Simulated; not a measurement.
# PtMg2Li2Si2F6AuO2, a composed functional: a self-consistent calculation at fixed positions

Program: an electronic-structure code (development build), plane waves with its own PAW datasets. The cell is a stack of two films. It was generated, and needn't be a real material.

## Input

Lengths are in Å, energies in eV and positions fractional. Keys for the starting density, mixing and convergence are left out.

```yaml
crystal:
  lattice:
    - [4.670931, 0.10032, -0.095334]
    - [1.706527, 7.907986, 0.076567]
    - [-0.152021, 0.100799, 7.472612]
  atoms:
    - { symbol: Pt, position: [0.078885, 0.16059, 0.243584] }
    - { symbol: Mg, position: [0.26466, 0.76318, 0.30889] }
    - { symbol: Mg, position: [0.883901, 0.541406, 0.173594] }
    - { symbol: Li, position: [0.431716, 0.41785, 0.031743] }
    - { symbol: Li, position: [0.708409, 0.873027, 0.425291] }
    - { symbol: Si, position: [0.444514, 0.435706, 0.357473] }
    - { symbol: Si, position: [0.739561, 0.869001, 0.119355] }
    - { symbol: F, position: [0.619991, 0.160919, 0.931634] }
    - { symbol: F, position: [0.321739, 0.355689, 0.60842] }
    - { symbol: F, position: [0.217633, 0.684012, 0.663514] }
    - { symbol: F, position: [0.735973, 0.836658, 0.868275] }
    - { symbol: Au, position: [0.041488, 0.503717, 0.547125] }
    - { symbol: O, position: [0.590922, 0.06497, 0.529831] }
    - { symbol: O, position: [0.473824, 0.951018, 0.567325] }
    - { symbol: F, position: [0.874177, 0.46933, 0.788961] }
    - { symbol: F, position: [0.081659, 0.050854, 0.756001] }
kpoints:
  mp_grid: { grid: [4, 3, 3], shift: [0.0, 0.5, 0.0] }
magnetization:
  spin_polarized: false
scf:
  occupations: { method: methfessel_paxton, width: 0.1861 }
  lower_state_search: "off"
hamiltonian:
  pseudopotentials: { kind: paw }
  xc: { exchange: b88, correlation: lda }
basis:
  ecutwfc: 420
```

## Result

- Free energy: -37584.1158 eV per cell, -2349.0072 eV per atom (its zero depends on the PAW datasets)
- Energy extrapolated to zero smearing: -37584.1085 eV per cell
- Valence electrons: 125
- k-points at the start of the run: 19
- Spin: not polarised

Electrons near each atom are the smooth valence density's integral over a sphere (radii in Å: Pt 1.40, Mg 1.40, Li 1.40, Si 1.40, F 0.96, Au 1.40, O 0.95). The spheres may overlap, only waves up to 11 Å⁻¹ are summed, and the values aren't ionic charges.

| Atom | Electrons |
|---|---|
| Pt 1 | 16.56 |
| Mg 2 | 8.89 |
| Mg 3 | 8.91 |
| Li 4 | 2.54 |
| Li 5 | 4.76 |
| Si 6 | 3.23 |
| Si 7 | 3.13 |
| F 8 | 6.55 |
| F 9 | 7.11 |
| F 10 | 6.67 |
| F 11 | 6.61 |
| Au 12 | 19.13 |
| O 13 | 5.99 |
| O 14 | 6.03 |
| F 15 | 6.68 |
| F 16 | 6.45 |

Long-wave Fourier components of the smooth valence density, as its integral over the cell times exp(-iG·r), in electrons:

| h k l | d, Å | Re | Im |
|---|---|---|---|
| 0 1 0 | 7.867 | -7.15 | -3.54 |
| 0 0 1 | 7.466 | -21.2 | 0.48 |
| 0 1 1 | 5.494 | 7.37 | -7.22 |
| 0 1 -1 | 5.340 | 12.6 | -0.61 |
| 1 0 0 | 4.541 | 21.6 | -8.51 |
| 1 1 0 | 4.401 | -21.8 | 0.69 |
| 1 0 -1 | 3.961 | 2.21 | 28.0 |
| 0 2 0 | 3.934 | 16.0 | -9.42 |
| 1 1 -1 | 3.840 | 27.7 | 0.74 |
| 1 0 1 | 3.803 | -8.63 | 15.1 |
| 1 1 1 | 3.745 | -6.46 | -13.8 |
| 0 0 2 | 3.733 | -11.6 | -11.1 |
| 1 -1 0 | 3.588 | -17.7 | 6.99 |
| 0 2 1 | 3.522 | -23.7 | 10.1 |

This state isn't known to be the ground state.
